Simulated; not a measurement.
# Zn2Pb2Ca, PBEsol: a self-consistent calculation at fixed positions

Program: an electronic-structure code (development build), plane waves with its own PAW datasets. The cell is a known structure type with other elements put in, then strained and with its atoms displaced. It was generated, and needn't be a real material.

## Input

Lengths are in Å, energies in eV and positions fractional. Keys for the starting density, mixing and convergence are left out.

```yaml
crystal:
  lattice:
    - [2.242558, 3.863884, 0.035829]
    - [-2.25804, 3.872823, 0.031854]
    - [0.00673, 0.066154, 7.587465]
  atoms:
    - { symbol: Zn, position: [0.3523, 0.321004, 0.635362] }
    - { symbol: Zn, position: [0.71601, 0.660302, 0.364784] }
    - { symbol: Pb, position: [0.35165, 0.354011, 0.255692] }
    - { symbol: Pb, position: [0.663344, 0.658036, 0.742141] }
    - { symbol: Ca, position: [0.985563, 0.986368, 0.999493] }
kpoints:
  mp_grid: { grid: [5, 5, 3], shift: [0.0, 0.5, 0.5] }
magnetization:
  spin_polarized: false
scf:
  occupations: { method: fermi_dirac, width: 0.1268 }
  lower_state_search: "off"
hamiltonian:
  pseudopotentials: { kind: paw }
  xc: pbesol
basis:
  ecutwfc: 420
```

## Result

- Free energy: -31865.4362 eV per cell, -6373.0872 eV per atom (its zero depends on the PAW datasets)
- Energy extrapolated to zero smearing: -31865.3593 eV per cell
- Valence electrons: 62
- k-points at the start of the run: 38
- Spin: not polarised

Electrons near each atom are the smooth valence density's integral over a sphere (radii in Å: Zn 1.40, Pb 1.40, Ca 1.40). The spheres may overlap, only waves up to 11 Å⁻¹ are summed, and the values aren't ionic charges.

| Atom | Electrons |
|---|---|
| Zn 1 | 11.20 |
| Zn 2 | 11.20 |
| Pb 3 | 12.20 |
| Pb 4 | 12.19 |
| Ca 5 | 8.43 |

Long-wave Fourier components of the smooth valence density, as its integral over the cell times exp(-iG·r), in electrons:

| h k l | d, Å | Re | Im |
|---|---|---|---|
| 0 0 1 | 7.587 | -7.06 | 0.03 |
| 0 1 0 | 3.897 | -13.4 | 0.45 |
| 1 0 0 | 3.883 | -11.5 | 2.80 |
| 1 1 0 | 3.868 | -11.2 | 3.52 |
| 0 0 2 | 3.793 | -14.2 | -0.21 |
| 0 1 1 | 3.477 | 10.2 | 2.01 |
| 1 0 1 | 3.471 | 9.25 | -2.55 |
| 1 1 1 | 3.470 | 18.5 | 0.45 |
| 0 1 -1 | 3.456 | 14.4 | -0.49 |
| 1 0 -1 | 3.442 | 13.4 | 1.35 |
| 1 1 -1 | 3.422 | 8.19 | -0.27 |
| 1 1 2 | 2.732 | 22.5 | -1.54 |
| 0 1 2 | 2.728 | 0.99 | -0.48 |
| 1 0 2 | 2.728 | 0.35 | 3.11 |

This state isn't known to be the ground state.
